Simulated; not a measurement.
# YSi2Rh3, r2SCAN: a self-consistent calculation at fixed positions

Program: an electronic-structure code (development build), plane waves with its own PAW datasets. The cell is a known structure type with other elements put in, at an estimated volume. It was generated, and needn't be a real material.

## Input

Lengths are in Å, energies in eV and positions fractional. Keys for the starting density, mixing and convergence are left out.

```yaml
crystal:
  lattice:
    - [5.901658, 0.0, 0.0]
    - [-2.950829, 5.110991, 0.0]
    - [0.0, 0.0, 3.260394]
  atoms:
    - { symbol: "Y", position: [0.0, 0.0, 0.0] }
    - { symbol: Si, position: [0.3333, 0.6667, 0.0] }
    - { symbol: Si, position: [0.6666, 0.3333, 0.0] }
    - { symbol: Rh, position: [0.5, 0.0, 0.5] }
    - { symbol: Rh, position: [0.5, 0.5, 0.5] }
    - { symbol: Rh, position: [0.0, 0.5, 0.5] }
kpoints:
  mp_grid: { grid: [4, 4, 6], shift: [0.0, 0.0, 0.5] }
magnetization:
  spin_polarized: false
scf:
  occupations: { method: fermi_dirac }
  lower_state_search: "off"
hamiltonian:
  pseudopotentials: { kind: paw }
  xc: r2scan
basis:
  ecutwfc: 500
```

## Result

- Free energy: -24389.1203 eV per cell, -4064.8534 eV per atom (its zero depends on the PAW datasets)
- Energy extrapolated to zero smearing: -24389.0654 eV per cell
- Valence electrons: 70
- k-points at the start of the run: 21
- Spin: not polarised

Electrons near each atom are the smooth valence density's integral over a sphere (radii in Å: Y 1.40, Si 1.40, Rh 1.40). The spheres may overlap, only waves up to 11 Å⁻¹ are summed, and the values aren't ionic charges.

| Atom | Electrons |
|---|---|
| Y 1 | 8.71 |
| Si 2 | 4.13 |
| Si 3 | 4.13 |
| Rh 4 | 16.62 |
| Rh 5 | 16.62 |
| Rh 6 | 16.62 |

Long-wave Fourier components of the smooth valence density, as its integral over the cell times exp(-iG·r), in electrons:

| h k l | d, Å | Re | Im |
|---|---|---|---|
| 0 1 0 | 5.111 | -8.88 | 0.00 |
| 1 0 0 | 5.111 | -8.88 | 0.00 |
| 1 -1 0 | 5.111 | -8.88 | 0.00 |
| 0 0 1 | 3.260 | -26.1 | 0.00 |
| 1 1 0 | 2.951 | -3.65 | 0.00 |
| 1 -2 0 | 2.951 | -3.65 | 0.00 |
| 2 -1 0 | 2.951 | -3.65 | 0.00 |
| 0 1 1 | 2.749 | 13.7 | 0.00 |
| 0 1 -1 | 2.749 | 13.7 | 0.00 |
| 1 0 1 | 2.749 | 13.7 | 0.00 |
| 1 0 -1 | 2.749 | 13.7 | 0.00 |
| 1 -1 1 | 2.749 | 13.7 | 0.00 |
| 1 -1 -1 | 2.749 | 13.7 | 0.00 |
| 0 2 0 | 2.555 | 31.2 | 0.00 |

This state isn't known to be the ground state.
